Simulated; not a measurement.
# CaCuN2, PBE: a self-consistent calculation at fixed positions

Program: an electronic-structure code (development build), plane waves with its own PAW datasets. The cell is a known structure type with other elements put in, at an estimated volume. It was generated, and needn't be a real material.

## Input

Lengths are in Å, energies in eV and positions fractional. Keys for the starting density, mixing and convergence are left out.

```yaml
crystal:
  lattice:
    - [3.923219, 0.0, 0.0]
    - [0.0, 3.923219, 0.0]
    - [0.0, 0.0, 3.232604]
  atoms:
    - { symbol: Ca, position: [0.5, 0.5, 0.5] }
    - { symbol: Cu, position: [0.0, 0.0, 0.0] }
    - { symbol: "N", position: [0.0, 0.5, 0.0] }
    - { symbol: "N", position: [0.5, 0.0, 0.0] }
kpoints:
  mp_grid: { grid: [5, 5, 6], shift: [0.5, 0.5, 0.5] }
magnetization:
  spin_polarized: false
scf:
  occupations: { method: fermi_dirac }
  lower_state_search: "off"
hamiltonian:
  pseudopotentials: { kind: paw }
  xc: pbe
basis:
  ecutwfc: 420
```

## Result

- Free energy: -9208.9511 eV per cell, -2302.2378 eV per atom (its zero depends on the PAW datasets)
- Energy extrapolated to zero smearing: -9208.9042 eV per cell
- Valence electrons: 39
- k-points at the start of the run: 18
- Spin: not polarised

Electrons near each atom are the smooth valence density's integral over a sphere (radii in Å: Ca 1.40, Cu 1.40, N 1.02). The spheres may overlap, only waves up to 11 Å⁻¹ are summed, and the values aren't ionic charges.

| Atom | Electrons |
|---|---|
| Ca 1 | 8.67 |
| Cu 2 | 19.14 |
| N 3 | 4.66 |
| N 4 | 4.66 |

Long-wave Fourier components of the smooth valence density, as its integral over the cell times exp(-iG·r), in electrons:

| h k l | d, Å | Re | Im |
|---|---|---|---|
| 0 1 0 | 3.923 | 9.03 | 0.00 |
| 1 0 0 | 3.923 | 9.03 | 0.00 |
| 0 0 1 | 3.233 | 16.0 | 0.00 |
| 1 1 0 | 2.774 | 12.8 | 0.00 |
| 1 -1 0 | 2.774 | 12.8 | 0.00 |
| 0 1 1 | 2.495 | 17.9 | 0.00 |
| 0 1 -1 | 2.495 | 17.9 | 0.00 |
| 1 0 1 | 2.495 | 17.9 | 0.00 |
| 1 0 -1 | 2.495 | 17.9 | 0.00 |
| 1 1 1 | 2.105 | 3.56 | 0.00 |
| 1 1 -1 | 2.105 | 3.56 | 0.00 |
| 1 -1 1 | 2.105 | 3.56 | 0.00 |
| 1 -1 -1 | 2.105 | 3.56 | 0.00 |
| 0 2 0 | 1.962 | 18.6 | 0.00 |

This state isn't known to be the ground state.
